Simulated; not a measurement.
# BiKS2, a composed functional: a self-consistent calculation at fixed positions

Program: an electronic-structure code (development build), plane waves with its own PAW datasets. The cell is a known structure type with other elements put in, at an estimated volume. It was generated, and needn't be a real material.

## Input

Lengths are in Å, energies in eV and positions fractional. Keys for the starting density, mixing and convergence are left out.

```yaml
crystal:
  lattice:
    - [4.122165, 0.0, 0.0]
    - [-2.061082, 3.569903, 0.0]
    - [-2.061082, 1.189964, 7.420267]
  atoms:
    - { symbol: Bi, position: [0.5, 0.5, 0.5] }
    - { symbol: K, position: [0.0, 0.0, 0.0] }
    - { symbol: S, position: [0.23852, 0.76148, 0.71556] }
    - { symbol: S, position: [0.76148, 0.23852, 0.28444] }
kpoints:
  mp_grid: { grid: [3, 3, 2], shift: [0, 0, 0] }
magnetization:
  spin_polarized: false
scf:
  occupations: { method: fermi_dirac }
hamiltonian:
  pseudopotentials: { kind: paw }
  xc:
    exchange: hjs_pbesol
    correlation: pbesol
    exx: { coeff: 0.167, omega: 0.213 }
basis:
  ecutwfc: 420
```

## Result

The hybrid ran on the mesh above. Its free energy and density were then corrected to a 5×5×3 mesh, by adding the change that a PBEsol run showed between the two meshes.

- Free energy: -15572.3692 eV per cell, -3893.0923 eV per atom (its zero depends on the PAW datasets)
- Valence electrons: 36
- k-points at the start of the run: 8
- Spin: not polarised

Electrons near each atom are the smooth valence density's integral over a sphere (radii in Å: Bi 1.40, K 1.40, S 1.32). The spheres may overlap, only waves up to 11 Å⁻¹ are summed, and the values aren't ionic charges.

| Atom | Electrons |
|---|---|
| Bi 1 | 12.56 |
| K 2 | 7.85 |
| S 3 | 5.25 |
| S 4 | 5.25 |

Long-wave Fourier components of the smooth valence density, as the integral over the cell of the density times exp(-iG·r), in electrons:

| h k l | d, Å | Re | Im |
|---|---|---|---|
| 0 0 1 | 7.420 | -7.52 | 0.00 |
| 0 0 2 | 3.710 | 8.83 | 0.00 |
| 0 1 0 | 3.525 | -2.83 | 0.00 |
| 1 -1 -1 | 3.525 | -2.83 | 0.00 |
| 1 0 0 | 3.525 | -2.83 | 0.00 |
| 1 -1 0 | 3.399 | 8.04 | 0.00 |
| 0 1 1 | 3.399 | 8.04 | 0.00 |
| 1 0 -1 | 3.399 | 8.04 | 0.00 |
| 1 -1 -2 | 3.005 | 18.0 | 0.00 |
| 0 1 -1 | 3.005 | 18.0 | 0.00 |
| 1 0 1 | 3.005 | 18.0 | 0.00 |
| 0 1 2 | 2.785 | -0.92 | 0.00 |
| 1 0 -2 | 2.785 | -0.92 | 0.00 |
| 1 -1 1 | 2.785 | -0.92 | 0.00 |

This state isn't known to be the ground state.
